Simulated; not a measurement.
# GaRb, B3LYP5: a self-consistent calculation at fixed positions

Program: an electronic-structure code (development build), plane waves with its own PAW datasets. The system is an isolated atom, molecule or cluster in a periodic box.

## Input

Lengths are in Å, energies in eV and positions fractional. Keys for the starting density, mixing and convergence are left out.

```yaml
crystal:
  lattice:
    - [9.029897, 0.0, 0.0]
    - [0.0, 10.19257, 0.0]
    - [0.0, 0.0, 10.984946]
  atoms:
    - { symbol: Ga, position: [0.476255862, 0.583296369, 0.362838288], spin: 2.0 }
    - { symbol: Rb, position: [0.523744138, 0.416703631, 0.637161712] }
kpoints:
  mp_grid: { grid: [1, 1, 1], shift: [0, 0, 0] }
magnetization:
  spin_polarized: true
scf:
  occupations: { method: gaussian, width: 0.1157 }
hamiltonian:
  pseudopotentials: { kind: paw }
  xc: b3lyp5
basis:
  ecutwfc: 420
```

## Result

- Free energy: -7061.1743 eV per cell, -3530.5871 eV per atom (its zero depends on the PAW datasets)
- Energy extrapolated to zero smearing: -7061.1743 eV per cell
- Valence electrons: 22
- k-points at the start of the run: 1
- Spin: collinear, with every site's spin moment under 0.01 μB

Electrons near each atom are the smooth valence density's integral over a sphere (radii in Å: Ga 1.40, Rb 1.40). The spheres may overlap, only waves up to 11 Å⁻¹ are summed, and the values aren't ionic charges.

| Atom | Electrons |
|---|---|
| Ga 1 | 11.55 |
| Rb 2 | 7.42 |

Long-wave Fourier components of the smooth valence density, as its integral over the cell times exp(-iG·r), in electrons:

| h k l | d, Å | Re | Im |
|---|---|---|---|
| 0 0 1 | 10.985 | -13.6 | -3.46 |
| 0 1 0 | 10.193 | -17.9 | 2.30 |
| 1 0 0 | 9.030 | -20.2 | -0.71 |
| 0 1 1 | 7.472 | 18.6 | 1.54 |
| 0 1 -1 | 7.472 | 3.73 | -4.47 |
| 1 0 1 | 6.976 | 10.4 | 3.98 |
| 1 0 -1 | 6.976 | 14.7 | -3.10 |
| 1 1 0 | 6.759 | 18.0 | -1.74 |
| 1 -1 0 | 6.759 | 15.1 | 2.94 |
| 1 1 1 | 5.757 | -16.3 | -2.22 |
| 1 1 -1 | 5.757 | -6.11 | 4.45 |
| 1 -1 1 | 5.757 | -0.75 | -4.64 |
| 1 -1 -1 | 5.757 | -18.2 | 0.89 |
| 0 0 2 | 5.492 | -2.66 | 4.44 |

This state isn't known to be the ground state.
